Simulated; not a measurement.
# Tm2SO2, HSE06: a self-consistent calculation at fixed positions

Program: an electronic-structure code (development build), plane waves with its own PAW datasets. The cell matches entry 4124661 of the Crystallography Open Database, at 1.014 times its volume per atom.

## Input

Lengths are in Å, energies in eV and positions fractional. Keys for the starting density, mixing and convergence are left out.

```yaml
crystal:
  lattice:
    - [3.765003, 0.0, 0.0]
    - [-1.882501, 3.260591, 0.0]
    - [0.0, 0.0, 6.569412]
  atoms:
    - { symbol: Tm, position: [0.3333, 0.6667, 0.29], spin: 2.0 }
    - { symbol: Tm, position: [0.6667, 0.3333, 0.71], spin: -2.0 }
    - { symbol: S, position: [0.0, 0.0, 0.0], spin: 0.0 }
    - { symbol: O, position: [0.3333, 0.6667, 0.64], spin: 0.0 }
    - { symbol: O, position: [0.6667, 0.3333, 0.36], spin: 0.0 }
kpoints:
  mp_grid: { grid: [6, 6, 3], shift: [0, 0, 0] }
magnetization:
  spin_polarized: true
scf:
  occupations: { method: fermi_dirac }
hamiltonian:
  pseudopotentials: { kind: paw }
  xc: hse06
basis:
  ecutwfc: 420
```

## Result

- Free energy: -27869.5498 eV per cell, -5573.9100 eV per atom (its zero depends on the PAW datasets)
- Energy extrapolated to zero smearing: -27869.5498 eV per cell
- Valence electrons: 64
- k-points at the start of the run: 34
- Spin: collinear
- Total spin moment of the cell: about 0.0 μB

Electrons near each atom are the smooth valence density's integral over a sphere (radii in Å: Tm 1.40, S 1.32, O 0.95). The spheres may overlap, only waves up to 11 Å⁻¹ are summed, and the values aren't ionic charges. The spin moments are the program's own, from other spheres that don't overlap.

| Atom | Electrons | Spin moment, μB |
|---|---|---|
| Tm 1 | 20.79 | 1.98 |
| Tm 2 | 20.79 | -1.98 |
| S 3 | 5.44 | 0.00 |
| O 4 | 5.79 | 0.00 |
| O 5 | 5.79 | 0.00 |

Long-wave Fourier components of the smooth valence density, as its integral over the cell times exp(-iG·r), in electrons:

| h k l | d, Å | Re | Im |
|---|---|---|---|
| 0 0 1 | 6.569 | -12.3 | 0.00 |
| 0 0 2 | 3.285 | -27.3 | 0.00 |
| 0 1 0 | 3.261 | -18.1 | 0.00 |
| 1 0 0 | 3.261 | -18.1 | 0.00 |
| 1 -1 0 | 3.261 | -18.1 | 0.00 |
| 0 1 1 | 2.921 | 29.0 | 0.00 |
| 0 1 -1 | 2.921 | -10.4 | 0.00 |
| 1 0 1 | 2.921 | -10.4 | 0.00 |
| 1 0 -1 | 2.921 | 29.0 | 0.00 |
| 1 -1 1 | 2.921 | 29.0 | 0.00 |
| 1 -1 -1 | 2.921 | -10.3 | 0.00 |
| 0 1 2 | 2.314 | 8.83 | 0.00 |
| 0 1 -2 | 2.314 | 18.2 | 0.00 |
| 1 0 2 | 2.314 | 18.2 | 0.00 |

This state isn't known to be the ground state. A hybrid can settle in a wrong state on a partly filled d or f shell, so these values are doubtful.
